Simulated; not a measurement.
# La2O2Se, a composed functional: a self-consistent calculation at fixed positions

Program: an electronic-structure code (development build), plane waves with its own PAW datasets. The cell is a known structure type with other elements put in, at an estimated volume, with no exact symmetry. It was generated, and needn't be a real material.

## Input

Lengths are in Å, energies in eV and positions fractional. Keys for the starting density, mixing and convergence are left out.

```yaml
crystal:
  lattice:
    - [2.05288589, 3.5178945, -0.01336137]
    - [-2.14640946, 3.57189088, -0.05872478]
    - [0.07940183, -0.07284753, 7.07132298]
  atoms:
    - { symbol: La, position: [0.335007, 0.317948, 0.29718] }
    - { symbol: La, position: [0.669747, 0.675637, 0.705123] }
    - { symbol: O, position: [0.335795, 0.3318, 0.614339] }
    - { symbol: O, position: [0.663851, 0.656747, 0.385002] }
    - { symbol: Se, position: [0.995608, 0.998084, 0.996545] }
kpoints:
  mp_grid: { grid: [5, 5, 3], shift: [0.0, 0.0, 0.0] }
magnetization:
  spin_polarized: false
scf:
  occupations: { method: fermi_dirac, width: 0.1474 }
  lower_state_search: "off"
hamiltonian:
  pseudopotentials: { kind: paw }
  xc:
    exchange: { pbe: { weight: 1.0, kappa: 0.888, mu: 0.171 } }
    correlation: pbe
basis:
  ecutwfc: 420
```

## Result

- Free energy: -18985.7833 eV per cell, -3797.1567 eV per atom (its zero depends on the PAW datasets)
- Energy extrapolated to zero smearing: -18985.7831 eV per cell
- Valence electrons: 50
- k-points at the start of the run: 38
- Spin: not polarised

Electrons near each atom are the smooth valence density's integral over a sphere (radii in Å: La 1.40, O 0.95, Se 1.40). The spheres may overlap, only waves up to 11 Å⁻¹ are summed, and the values aren't ionic charges.

| Atom | Electrons |
|---|---|
| La 1 | 8.28 |
| La 2 | 8.27 |
| O 3 | 5.68 |
| O 4 | 5.67 |
| Se 5 | 15.11 |

Long-wave Fourier components of the smooth valence density, as the integral over the cell of the density times exp(-iG·r), in electrons:

| h k l | d, Å | Re | Im |
|---|---|---|---|
| 0 0 1 | 7.069 | 1.22 | 0.35 |
| 0 1 0 | 3.653 | 2.25 | -0.14 |
| 1 0 0 | 3.571 | 1.69 | 0.41 |
| 1 1 0 | 3.543 | 1.47 | 0.27 |
| 0 0 2 | 3.534 | 4.78 | 0.66 |
| 0 1 -1 | 3.284 | 19.2 | 0.08 |
| 0 1 1 | 3.207 | 13.9 | 0.65 |
| 1 0 1 | 3.199 | 14.3 | 0.73 |
| 1 1 -1 | 3.193 | 14.7 | 0.45 |
| 1 0 -1 | 3.177 | 18.4 | 0.00 |
| 1 1 1 | 3.143 | 17.4 | 0.59 |
| 0 1 -2 | 2.578 | 15.2 | -0.14 |
| 1 1 -2 | 2.528 | 7.51 | -0.18 |
| 1 0 2 | 2.523 | 7.41 | 0.49 |

This state isn't known to be the ground state.
